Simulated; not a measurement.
# Pb2Hg2Sm2, PBE: a self-consistent calculation at fixed positions

Program: an electronic-structure code (development build), plane waves with its own PAW datasets. The cell is a known structure type with other elements put in, then strained and with its atoms displaced. It was generated, and needn't be a real material.

## Input

Lengths are in Å, energies in eV and positions fractional. Keys for the starting density, mixing and convergence are left out.

```yaml
crystal:
  lattice:
    - [4.809167, -0.000318, 0.007071]
    - [-2.404859, 4.141234, 0.00378]
    - [0.012958, 0.01548, 8.75599]
  atoms:
    - { symbol: Pb, position: [0.344668, 0.660658, 0.258028] }
    - { symbol: Pb, position: [0.65364, 0.323815, 0.761814] }
    - { symbol: Hg, position: [0.3057, 0.649268, 0.751985] }
    - { symbol: Hg, position: [0.656005, 0.362681, 0.249138] }
    - { symbol: Sm, position: [0.983563, 0.991362, 0.006844] }
    - { symbol: Sm, position: [0.041893, 0.024249, 0.503723] }
kpoints:
  mp_grid: { grid: [4, 4, 2], shift: [0.5, 0.5, 0.5] }
magnetization:
  spin_polarized: false
scf:
  occupations: { method: fermi_dirac }
  lower_state_search: "off"
hamiltonian:
  pseudopotentials: { kind: paw }
  xc: pbe
basis:
  ecutwfc: 420
```

## Result

- Free energy: -67921.0120 eV per cell, -11320.1687 eV per atom (its zero depends on the PAW datasets)
- Energy extrapolated to zero smearing: -67920.1166 eV per cell
- Valence electrons: 100
- k-points at the start of the run: 16
- Spin: not polarised

Electrons near each atom are the smooth valence density's integral over a sphere (radii in Å: Pb 1.40, Hg 1.40, Sm 1.40). The spheres may overlap, only waves up to 11 Å⁻¹ are summed, and the values aren't ionic charges.

| Atom | Electrons |
|---|---|
| Pb 1 | 12.24 |
| Pb 2 | 12.21 |
| Hg 3 | 18.72 |
| Hg 4 | 18.75 |
| Sm 5 | 13.62 |
| Sm 6 | 13.62 |

Long-wave Fourier components of the smooth valence density, as its integral over the cell times exp(-iG·r), in electrons:

| h k l | d, Å | Re | Im |
|---|---|---|---|
| 0 0 1 | 8.756 | 0.63 | -0.30 |
| 0 0 2 | 4.378 | -28.7 | 1.21 |
| 1 -1 0 | 4.159 | 0.70 | -2.34 |
| 1 0 0 | 4.159 | -3.27 | -3.51 |
| 0 1 0 | 4.141 | -6.76 | -0.84 |
| 1 0 1 | 3.763 | 10.9 | 7.51 |
| 1 -1 1 | 3.758 | -9.97 | -4.38 |
| 1 -1 -1 | 3.756 | 9.54 | 5.81 |
| 1 0 -1 | 3.750 | -10.8 | 1.82 |
| 0 1 1 | 3.749 | -6.97 | 2.67 |
| 0 1 -1 | 3.738 | 6.74 | -0.20 |
| 1 0 2 | 3.022 | 36.8 | -2.13 |
| 1 -1 2 | 3.017 | 34.1 | -1.35 |
| 1 -1 -2 | 3.014 | 34.3 | 2.92 |

This state isn't known to be the ground state.
